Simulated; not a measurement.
# Al4V2Se8, PBEsol: a self-consistent calculation at fixed positions

Program: an electronic-structure code (development build), plane waves with its own PAW datasets. The cell is a known structure type with other elements put in, at an estimated volume. It was generated, and needn't be a real material.

## Input

Lengths are in Å, energies in eV and positions fractional. Keys for the starting density, mixing and convergence are left out.

```yaml
crystal:
  lattice:
    - [0.0, 5.213415, 5.213415]
    - [5.213415, 0.0, 5.213415]
    - [5.213415, 5.213415, 0.0]
  atoms:
    - { symbol: Al, position: [0.0, 0.0, 0.0] }
    - { symbol: Al, position: [0.5, 0.0, 0.0] }
    - { symbol: Al, position: [0.0, 0.0, 0.5] }
    - { symbol: Al, position: [0.0, 0.5, 0.0] }
    - { symbol: V, position: [0.375, 0.375, 0.375] }
    - { symbol: V, position: [0.625, 0.625, 0.625] }
    - { symbol: Se, position: [0.235, 0.235, 0.235] }
    - { symbol: Se, position: [0.205, 0.765, 0.765] }
    - { symbol: Se, position: [0.235, 0.235, 0.795] }
    - { symbol: Se, position: [0.765, 0.205, 0.765] }
    - { symbol: Se, position: [0.795, 0.235, 0.235] }
    - { symbol: Se, position: [0.765, 0.765, 0.765] }
    - { symbol: Se, position: [0.235, 0.795, 0.235] }
    - { symbol: Se, position: [0.765, 0.765, 0.205] }
kpoints:
  mp_grid: { grid: [3, 3, 3], shift: [0.0, 0.0, 0.0] }
magnetization:
  spin_polarized: false
scf:
  occupations: { method: fermi_dirac }
  lower_state_search: "off"
hamiltonian:
  pseudopotentials: { kind: paw }
  xc: pbesol
basis:
  ecutwfc: 420
```

## Result

- Free energy: -51268.5084 eV per cell, -3662.0363 eV per atom (its zero depends on the PAW datasets)
- Energy extrapolated to zero smearing: -51268.2595 eV per cell
- Valence electrons: 166
- k-points at the start of the run: 4
- Spin: not polarised

Electrons near each atom are the smooth valence density's integral over a sphere (radii in Å: Al 1.40, V 1.40, Se 1.40). The spheres may overlap, only waves up to 11 Å⁻¹ are summed, and the values aren't ionic charges.

| Atom | Electrons |
|---|---|
| Al 1 | 2.46 |
| Al 2 | 2.46 |
| Al 3 | 2.46 |
| Al 4 | 2.46 |
| V 5 | 12.00 |
| V 6 | 12.00 |
| Se 7 | 15.30 |
| Se 8 | 15.30 |
| Se 9 | 15.30 |
| Se 10 | 15.30 |
| Se 11 | 15.30 |
| Se 12 | 15.30 |
| Se 13 | 15.30 |
| Se 14 | 15.30 |

Long-wave Fourier components of the smooth valence density, as its integral over the cell times exp(-iG·r), in electrons:

| h k l | d, Å | Re | Im |
|---|---|---|---|
| 0 0 1 | 6.020 | 3.94 | 0.00 |
| 0 1 0 | 6.020 | 3.94 | 0.00 |
| 1 0 0 | 6.020 | 3.94 | 0.00 |
| 1 1 1 | 6.020 | -3.94 | 0.00 |
| 0 1 -1 | 3.686 | 22.3 | 0.00 |
| 1 0 -1 | 3.686 | 22.3 | 0.00 |
| 1 1 2 | 3.686 | -22.3 | 0.00 |
| 1 -1 0 | 3.686 | 22.3 | 0.00 |
| 1 2 1 | 3.686 | -22.3 | 0.00 |
| 2 1 1 | 3.686 | -22.3 | 0.00 |
| 0 1 2 | 3.144 | 8.86 | 0.00 |
| 0 2 1 | 3.144 | 8.86 | 0.00 |
| 1 0 2 | 3.144 | 8.86 | 0.00 |
| 1 1 -1 | 3.144 | -8.86 | 0.00 |

This state isn't known to be the ground state.
